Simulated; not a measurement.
# BaLu2P2O8, PBE: a self-consistent calculation at fixed positions

Program: an electronic-structure code (development build), plane waves with its own PAW datasets. The cell is a known structure type with other elements put in, then strained and with its atoms displaced. It was generated, and needn't be a real material.

## Input

Lengths are in Å, energies in eV and positions fractional. Keys for the starting density, mixing and convergence are left out.

```yaml
crystal:
  lattice:
    - [2.58768, 4.297596, -0.022662]
    - [-2.691134, 4.357325, -0.074497]
    - [-2.572966, 1.381786, 8.247665]
  atoms:
    - { symbol: Ba, position: [0.50784, 0.98079, 0.499355] }
    - { symbol: Lu, position: [0.301144, 0.362589, 0.985795] }
    - { symbol: Lu, position: [0.647442, 0.69637, 0.999686] }
    - { symbol: P, position: [0.093778, 0.847353, 0.223705] }
    - { symbol: P, position: [0.92761, 0.146442, 0.765953] }
    - { symbol: O, position: [0.133965, 0.724525, 0.421869] }
    - { symbol: O, position: [0.863835, 0.28379, 0.600252] }
    - { symbol: O, position: [0.064827, 0.206127, 0.146112] }
    - { symbol: O, position: [0.743346, 0.915014, 0.154592] }
    - { symbol: O, position: [0.35945, 0.574731, 0.15718] }
    - { symbol: O, position: [0.96362, 0.780623, 0.844831] }
    - { symbol: O, position: [0.253711, 0.092923, 0.831332] }
    - { symbol: O, position: [0.654801, 0.427223, 0.84709] }
kpoints:
  mp_grid: { grid: [4, 4, 2], shift: [0.0, 0.5, 0.0] }
magnetization:
  spin_polarized: false
scf:
  occupations: { method: fermi_dirac }
  lower_state_search: "off"
hamiltonian:
  pseudopotentials: { kind: paw }
  xc: pbe
basis:
  ecutwfc: 420
```

## Result

- Free energy: -41475.0861 eV per cell, -3190.3912 eV per atom (its zero depends on the PAW datasets)
- Energy extrapolated to zero smearing: -41475.0292 eV per cell
- Valence electrons: 118
- k-points at the start of the run: 16
- Spin: not polarised

Electrons near each atom are the smooth valence density's integral over a sphere (radii in Å: Ba 1.40, Lu 1.40, P 1.39, O 0.95). The spheres may overlap, only waves up to 11 Å⁻¹ are summed, and the values aren't ionic charges.

| Atom | Electrons |
|---|---|
| Ba 1 | 7.27 |
| Lu 2 | 23.52 |
| Lu 3 | 23.40 |
| P 4 | 7.27 |
| P 5 | 8.67 |
| O 6 | 5.72 |
| O 7 | 6.03 |
| O 8 | 5.80 |
| O 9 | 5.80 |
| O 10 | 5.82 |
| O 11 | 5.83 |
| O 12 | 5.90 |
| O 13 | 5.75 |

Long-wave Fourier components of the smooth valence density, as its integral over the cell times exp(-iG·r), in electrons:

| h k l | d, Å | Re | Im |
|---|---|---|---|
| 0 0 1 | 8.287 | 49.2 | 3.17 |
| 0 1 1 | 4.455 | -11.0 | 1.10 |
| 1 0 0 | 4.394 | -9.19 | -3.65 |
| 0 1 0 | 4.314 | -11.3 | 4.45 |
| 1 1 0 | 4.278 | -13.1 | -0.58 |
| 1 0 -1 | 4.191 | -10.5 | -3.79 |
| 0 0 2 | 4.144 | 32.9 | 2.26 |
| 1 1 1 | 4.058 | -11.6 | -0.31 |
| 1 0 1 | 3.633 | -21.2 | -2.02 |
| 0 1 2 | 3.624 | -24.0 | 2.38 |
| 1 1 -1 | 3.587 | -25.9 | 1.19 |
| 0 1 -1 | 3.406 | -29.3 | 3.99 |
| 1 0 -2 | 3.311 | -29.0 | -0.82 |
| 1 1 2 | 3.229 | -31.0 | -0.56 |

This state isn't known to be the ground state.
